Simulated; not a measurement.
# O6Ba2MoMn, r2SCAN: a self-consistent calculation at fixed positions

Program: an electronic-structure code (development build), plane waves with its own PAW datasets. The cell matches entry 7222334 of the Crystallography Open Database, at 1.038 times its volume per atom.

## Input

Lengths are in Å, energies in eV and positions fractional. Keys for the starting density, mixing and convergence are left out.

```yaml
crystal:
  lattice:
    - [0.0, 4.141773, 4.141773]
    - [4.141773, 0.0, 4.141773]
    - [4.141773, 4.141773, 0.0]
  atoms:
    - { symbol: O, position: [0.736, 0.264, 0.264] }
    - { symbol: O, position: [0.264, 0.736, 0.264] }
    - { symbol: O, position: [0.264, 0.736, 0.736] }
    - { symbol: O, position: [0.736, 0.264, 0.736] }
    - { symbol: O, position: [0.264, 0.264, 0.736] }
    - { symbol: O, position: [0.736, 0.736, 0.264] }
    - { symbol: Ba, position: [0.25, 0.25, 0.25] }
    - { symbol: Ba, position: [0.75, 0.75, 0.75] }
    - { symbol: Mo, position: [0.5, 0.5, 0.5] }
    - { symbol: Mn, position: [0.0, 0.0, 0.0] }
kpoints:
  mp_grid: { grid: [4, 4, 4], shift: [0.0, 0.0, 0.0] }
magnetization:
  spin_polarized: false
scf:
  occupations: { method: gaussian, width: 0.0364 }
  lower_state_search: "off"
hamiltonian:
  pseudopotentials: { kind: paw }
  xc: r2scan
basis:
  ecutwfc: 500
```

## Result

- Free energy: -24220.2004 eV per cell, -2422.0200 eV per atom (its zero depends on the PAW datasets)
- Energy extrapolated to zero smearing: -24220.1933 eV per cell
- Valence electrons: 85
- k-points at the start of the run: 8
- Spin: not polarised

Electrons near each atom are the smooth valence density's integral over a sphere (radii in Å: O 0.95, Ba 1.40, Mo 1.40, Mn 1.40). The spheres may overlap, only waves up to 11 Å⁻¹ are summed, and the values aren't ionic charges.

| Atom | Electrons |
|---|---|
| O 1 | 5.70 |
| O 2 | 5.70 |
| O 3 | 5.70 |
| O 4 | 5.70 |
| O 5 | 5.70 |
| O 6 | 5.70 |
| Ba 7 | 7.35 |
| Ba 8 | 7.35 |
| Mo 9 | 13.41 |
| Mn 10 | 14.17 |

Long-wave Fourier components of the smooth valence density, as its integral over the cell times exp(-iG·r), in electrons:

| h k l | d, Å | Re | Im |
|---|---|---|---|
| 0 0 1 | 4.782 | -0.75 | 0.00 |
| 0 1 0 | 4.782 | -0.75 | 0.00 |
| 1 0 0 | 4.782 | -0.75 | 0.00 |
| 1 1 1 | 4.782 | -0.75 | 0.00 |
| 0 1 1 | 4.142 | 21.5 | 0.00 |
| 1 0 1 | 4.142 | 21.5 | 0.00 |
| 1 1 0 | 4.142 | 21.5 | 0.00 |
| 1 2 1 | 2.929 | 15.3 | 0.00 |
| 2 1 1 | 2.929 | 15.3 | 0.00 |
| 0 1 -1 | 2.929 | 15.3 | 0.00 |
| 1 0 -1 | 2.929 | 15.3 | 0.00 |
| 1 1 2 | 2.929 | 15.3 | 0.00 |
| 1 -1 0 | 2.929 | 15.3 | 0.00 |
| 0 1 2 | 2.498 | 3.77 | 0.00 |

This state isn't known to be the ground state.
